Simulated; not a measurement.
# POS2CH3, BLYP: a self-consistent calculation at fixed positions

Program: an electronic-structure code (development build), plane waves with its own PAW datasets. The system is an isolated atom, molecule or cluster in a periodic box.

## Input

Lengths are in Å, energies in eV and positions fractional. Keys for the starting density, mixing and convergence are left out.

```yaml
crystal:
  lattice:
    - [14.674577, 0.0, 0.0]
    - [0.0, 14.640029, 0.0]
    - [0.0, 0.0, 16.361129]
  atoms:
    - { symbol: P, position: [0.480295251, 0.594109918, 0.562007747] }
    - { symbol: O, position: [0.404934506, 0.506040667, 0.532207742] }
    - { symbol: S, position: [0.417702507, 0.500286884, 0.427316853] }
    - { symbol: C, position: [0.53480901, 0.476887486, 0.424503399] }
    - { symbol: S, position: [0.595065494, 0.545406283, 0.497297644] }
    - { symbol: H, position: [0.50153206, 0.554881449, 0.636807306] }
    - { symbol: H, position: [0.560741555, 0.489922346, 0.363192694] }
    - { symbol: H, position: [0.547352222, 0.405890082, 0.438738426] }
kpoints:
  mp_grid: { grid: [1, 1, 1], shift: [0.0, 0.0, 0.0] }
magnetization:
  spin_polarized: false
scf:
  occupations: { method: fermi_dirac, width: 0.0724 }
  lower_state_search: "off"
hamiltonian:
  pseudopotentials: { kind: paw }
  xc: blyp
basis:
  ecutwfc: 420
```

## Result

- Free energy: -3440.2248 eV per cell, -430.0281 eV per atom (its zero depends on the PAW datasets)
- Energy extrapolated to zero smearing: -3440.2248 eV per cell
- Valence electrons: 30
- k-points at the start of the run: 1
- Spin: not polarised

Electrons near each atom are the smooth valence density's integral over a sphere (radii in Å: P 1.39, O 0.95, S 1.32, C 1.06, H 0.66). The spheres may overlap, only waves up to 11 Å⁻¹ are summed, and the values aren't ionic charges.

| Atom | Electrons |
|---|---|
| P 1 | 5.21 |
| O 2 | 5.72 |
| S 3 | 5.81 |
| C 4 | 4.52 |
| S 5 | 5.64 |
| H 6 | 0.79 |
| H 7 | 0.87 |
| H 8 | 0.90 |

Long-wave Fourier components of the smooth valence density, as its integral over the cell times exp(-iG·r), in electrons:

| h k l | d, Å | Re | Im |
|---|---|---|---|
| 0 0 1 | 16.361 | -27.1 | -1.76 |
| 1 0 0 | 14.675 | -26.0 | -2.09 |
| 0 1 0 | 14.640 | -27.7 | 3.71 |
| 1 0 1 | 10.924 | 23.8 | 3.38 |
| 1 0 -1 | 10.924 | 22.9 | 0.40 |
| 0 1 1 | 10.910 | 23.4 | -1.45 |
| 0 1 -1 | 10.910 | 26.7 | -5.35 |
| 1 1 0 | 10.364 | 23.8 | -1.14 |
| 1 -1 0 | 10.364 | 24.2 | 5.38 |
| 1 1 1 | 8.755 | -20.1 | -0.61 |
| 1 1 -1 | 8.755 | -22.6 | 2.67 |
| 1 -1 1 | 8.755 | -23.7 | -6.64 |
| 1 -1 -1 | 8.755 | -19.8 | -3.17 |
| 0 0 2 | 8.181 | 19.7 | 2.72 |

This state isn't known to be the ground state.
